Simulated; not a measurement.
# Tb2Ge4Co4, PBE: a self-consistent calculation at fixed positions

Program: an electronic-structure code (development build), plane waves with its own PAW datasets. The cell matches entry 1006160 of the Crystallography Open Database, at 1.016 times its volume per atom.

## Input

Lengths are in Å, energies in eV and positions fractional. Keys for the starting density, mixing and convergence are left out.

```yaml
crystal:
  lattice:
    - [0.0, 0.0, 10.15268991]
    - [4.00015379, 0.0, 0.0]
    - [0.0, 4.00015379, 0.0]
  atoms:
    - { symbol: Tb, position: [0.0, 0.0, 0.0] }
    - { symbol: Tb, position: [0.5, 0.5, 0.5] }
    - { symbol: Ge, position: [0.3725, 0.0, 0.0] }
    - { symbol: Ge, position: [0.8725, 0.5, 0.5] }
    - { symbol: Ge, position: [0.1275, 0.5, 0.5] }
    - { symbol: Ge, position: [0.6275, 0.0, 0.0] }
    - { symbol: Co, position: [0.25, 0.0, 0.5] }
    - { symbol: Co, position: [0.75, 0.5, 0.0] }
    - { symbol: Co, position: [0.25, 0.5, 0.0] }
    - { symbol: Co, position: [0.75, 0.0, 0.5] }
kpoints:
  mp_grid: { grid: [2, 5, 5], shift: [0.5, 0.0, 0.0] }
magnetization:
  spin_polarized: true
scf:
  occupations: { method: fermi_dirac }
hamiltonian:
  pseudopotentials: { kind: paw }
  xc: pbe
basis:
  ecutwfc: 420
```

## Result

- Free energy: -57578.0837 eV per cell, -5757.8084 eV per atom (its zero depends on the PAW datasets)
- Energy extrapolated to zero smearing: -57577.8132 eV per cell
- Valence electrons: 162
- k-points at the start of the run: 6
- Spin: collinear
- Total spin moment of the cell: about 12.1 μB

Electrons near each atom are the smooth valence density's integral over a sphere (radii in Å: Tb 1.40, Ge 1.40, Co 1.39). The spheres may overlap, only waves up to 11 Å⁻¹ are summed, and the values aren't ionic charges. The spin moments are the program's own, from other spheres that don't overlap.

| Atom | Electrons | Spin moment, μB |
|---|---|---|
| Tb 1 | 16.75 | 5.86 |
| Tb 2 | 16.75 | 5.86 |
| Ge 3 | 13.38 | -0.01 |
| Ge 4 | 13.38 | -0.01 |
| Ge 5 | 13.38 | -0.01 |
| Ge 6 | 13.38 | -0.01 |
| Co 7 | 16.85 | 0.10 |
| Co 8 | 16.85 | 0.10 |
| Co 9 | 16.85 | 0.10 |
| Co 10 | 16.85 | 0.10 |

Long-wave Fourier components of the smooth valence density, as its integral over the cell times exp(-iG·r), in electrons:

| h k l | d, Å | Re | Im |
|---|---|---|---|
| 2 0 0 | 5.076 | -31.4 | 0.00 |
| 1 0 1 | 3.722 | -3.37 | 0.00 |
| 1 0 -1 | 3.722 | -3.37 | 0.00 |
| 1 1 0 | 3.722 | -3.37 | 0.00 |
| 1 -1 0 | 3.722 | -3.37 | 0.00 |
| 0 1 1 | 2.829 | 10.3 | 0.00 |
| 0 1 -1 | 2.829 | 10.3 | 0.00 |
| 3 0 1 | 2.584 | 46.4 | 0.00 |
| 3 0 -1 | 2.584 | 46.4 | 0.00 |
| 3 1 0 | 2.584 | 46.4 | 0.00 |
| 3 -1 0 | 2.584 | 46.4 | 0.00 |
| 4 0 0 | 2.538 | 30.5 | 0.00 |
| 2 1 1 | 2.471 | 63.2 | 0.00 |
| 2 1 -1 | 2.471 | 63.2 | 0.00 |

This state isn't known to be the ground state. An open f shell has many self-consistent states, and a run often ends in a higher one.
